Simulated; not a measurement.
# YOs2Si2, LDA with spin-orbit coupling: a self-consistent calculation at fixed positions

Program: an electronic-structure code (development build), plane waves with its own PAW datasets. The cell is strained, with displaced atoms. It was generated, and needn't be a real material.

## Input

Lengths are in Å, energies in eV and positions fractional. Keys for the starting density, mixing and convergence are left out.

```yaml
crystal:
  lattice:
    - [0.032502, 4.09776, 0.000663]
    - [4.159444, 0.032502, 0.005617]
    - [2.089392, 2.064354, -4.861254]
  atoms:
    - { symbol: "Y", position: [0.003938, 0.984746, 0.016833] }
    - { symbol: Os, position: [0.775728, 0.27585, 0.493978], spin: 2, spin_axis: [0.36787, 0.36346, -0.8559] }
    - { symbol: Os, position: [0.274046, 0.751635, 0.474172], spin: 2, spin_axis: [0.36787, 0.36346, -0.8559] }
    - { symbol: Si, position: [0.353261, 0.381223, 0.257447] }
    - { symbol: Si, position: [0.608304, 0.633996, 0.755646] }
kpoints:
  mp_grid: { grid: [5, 5, 4], shift: [0.5, 0.5, 0.0] }
magnetization:
  noncollinear: true
  spin_orbit: true
scf:
  occupations: { method: gaussian, width: 0.0124 }
hamiltonian:
  pseudopotentials: { kind: paw_fr }
  xc: lda
basis:
  ecutwfc: 420
```

## Result

- Free energy: -27259.9029 eV per cell, -5451.9806 eV per atom (its zero depends on the PAW datasets)
- Energy extrapolated to zero smearing: -27259.9029 eV per cell
- Valence electrons: 51
- k-points at the start of the run: 100
- Spin: spinor wavefunctions, with every site's spin moment under 0.01 μB

Electrons near each atom are the smooth valence density's integral over a sphere (radii in Å: Y 1.40, Os 1.40, Si 1.40). The spheres may overlap, only waves up to 11 Å⁻¹ are summed, and the values aren't ionic charges.

| Atom | Electrons |
|---|---|
| Y 1 | 8.93 |
| Os 2 | 15.21 |
| Os 3 | 15.21 |
| Si 4 | 4.45 |
| Si 5 | 3.94 |

Long-wave Fourier components of the smooth valence density, as its integral over the cell times exp(-iG·r), in electrons:

| h k l | d, Å | Re | Im |
|---|---|---|---|
| 0 0 1 | 4.864 | -17.6 | -3.44 |
| 0 1 0 | 3.828 | 2.37 | 0.92 |
| 0 1 1 | 3.821 | 7.21 | 0.23 |
| 1 0 0 | 3.776 | 4.24 | -0.50 |
| 1 0 1 | 3.776 | 2.46 | -0.98 |
| 1 1 1 | 2.942 | -10.3 | 2.46 |
| 1 -1 0 | 2.896 | -10.6 | 1.02 |
| 0 1 -1 | 2.561 | 5.33 | 0.80 |
| 0 1 2 | 2.554 | 2.14 | -0.96 |
| 1 0 -1 | 2.543 | 5.91 | 0.29 |
| 1 0 2 | 2.542 | 6.92 | -0.84 |
| 1 1 0 | 2.520 | 18.4 | -3.28 |
| 1 1 2 | 2.515 | 18.5 | -1.21 |
| 1 -1 1 | 2.490 | 18.5 | -0.51 |

This state isn't known to be the ground state.
